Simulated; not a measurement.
# As2Cs2H4O8, PBE: a self-consistent calculation at fixed positions

Program: an electronic-structure code (development build), plane waves with its own PAW datasets. The cell is strained, with displaced atoms. It was generated, and needn't be a real material.

## Input

Lengths are in Å, energies in eV and positions fractional. Keys for the starting density, mixing and convergence are left out.

```yaml
crystal:
  lattice:
    - [-0.000622, 5.648213, 4.003092]
    - [0.000477, -5.647001, 4.001381]
    - [5.857287, -0.001176, -4.002343]
  atoms:
    - { symbol: As, position: [0.008608, 0.999443, 0.017402] }
    - { symbol: As, position: [0.749776, 0.25195, 0.501519] }
    - { symbol: Cs, position: [0.472011, 0.474796, 0.992523] }
    - { symbol: Cs, position: [0.233234, 0.745855, 0.499187] }
    - { symbol: H, position: [0.020535, 0.661671, 0.933308] }
    - { symbol: H, position: [0.74803, 0.096622, 0.072186] }
    - { symbol: H, position: [0.831393, 0.961176, 0.55372] }
    - { symbol: H, position: [0.408923, 0.244086, 0.415175] }
    - { symbol: O, position: [0.219362, 0.260953, 0.245482] }
    - { symbol: O, position: [0.039619, 0.982063, 0.766154] }
    - { symbol: O, position: [0.715085, 0.273527, 0.251179] }
    - { symbol: O, position: [0.011047, 0.479642, 0.723211] }
    - { symbol: O, position: [0.022549, 0.777516, 0.054083] }
    - { symbol: O, position: [0.726499, 0.974039, 0.956207] }
    - { symbol: O, position: [0.695042, 0.969739, 0.424782] }
    - { symbol: O, position: [0.527697, 0.254555, 0.548977] }
kpoints:
  mp_grid: { grid: [3, 3, 3], shift: [0.0, 0.0, 0.0] }
magnetization:
  spin_polarized: false
scf:
  occupations: { method: fermi_dirac }
  lower_state_search: "off"
hamiltonian:
  pseudopotentials: { kind: paw }
  xc: pbe
basis:
  ecutwfc: 420
```

## Result

- Free energy: -25657.3745 eV per cell, -1603.5859 eV per atom (its zero depends on the PAW datasets)
- Energy extrapolated to zero smearing: -25657.3745 eV per cell
- Valence electrons: 100
- k-points at the start of the run: 14
- Spin: not polarised

Electrons near each atom are the smooth valence density's integral over a sphere (radii in Å: As 1.40, Cs 1.40, H 0.66, O 0.95). The spheres may overlap, only waves up to 11 Å⁻¹ are summed, and the values aren't ionic charges.

| Atom | Electrons |
|---|---|
| As 1 | 16.20 |
| As 2 | 16.48 |
| Cs 3 | 6.69 |
| Cs 4 | 6.69 |
| H 5 | 1.09 |
| H 6 | 1.29 |
| H 7 | 0.75 |
| H 8 | 1.01 |
| O 9 | 5.75 |
| O 10 | 5.61 |
| O 11 | 5.67 |
| O 12 | 5.74 |
| O 13 | 6.00 |
| O 14 | 5.95 |
| O 15 | 5.84 |
| O 16 | 5.97 |

Long-wave Fourier components of the smooth valence density, as its integral over the cell times exp(-iG·r), in electrons:

| h k l | d, Å | Re | Im |
|---|---|---|---|
| 0 0 1 | 5.857 | -0.01 | -2.49 |
| 1 0 -1 | 5.705 | 15.8 | -16.7 |
| 1 0 0 | 5.705 | 16.0 | 14.8 |
| 0 1 0 | 5.704 | 17.9 | -17.3 |
| 0 1 -1 | 5.703 | 17.5 | 18.7 |
| 1 -1 0 | 5.648 | -1.57 | -2.83 |
| 1 -1 -1 | 4.066 | 33.3 | 1.48 |
| 1 -1 1 | 4.065 | 35.2 | -1.11 |
| 1 1 -1 | 4.002 | 1.05 | 1.44 |
| 1 0 -2 | 3.352 | 1.52 | 19.8 |
| 0 1 1 | 3.351 | 2.34 | 14.2 |
| 1 0 1 | 3.351 | 18.0 | -2.46 |
| 0 1 -2 | 3.351 | 16.7 | -1.60 |
| 1 1 -2 | 3.304 | 26.7 | 21.1 |

This state isn't known to be the ground state.
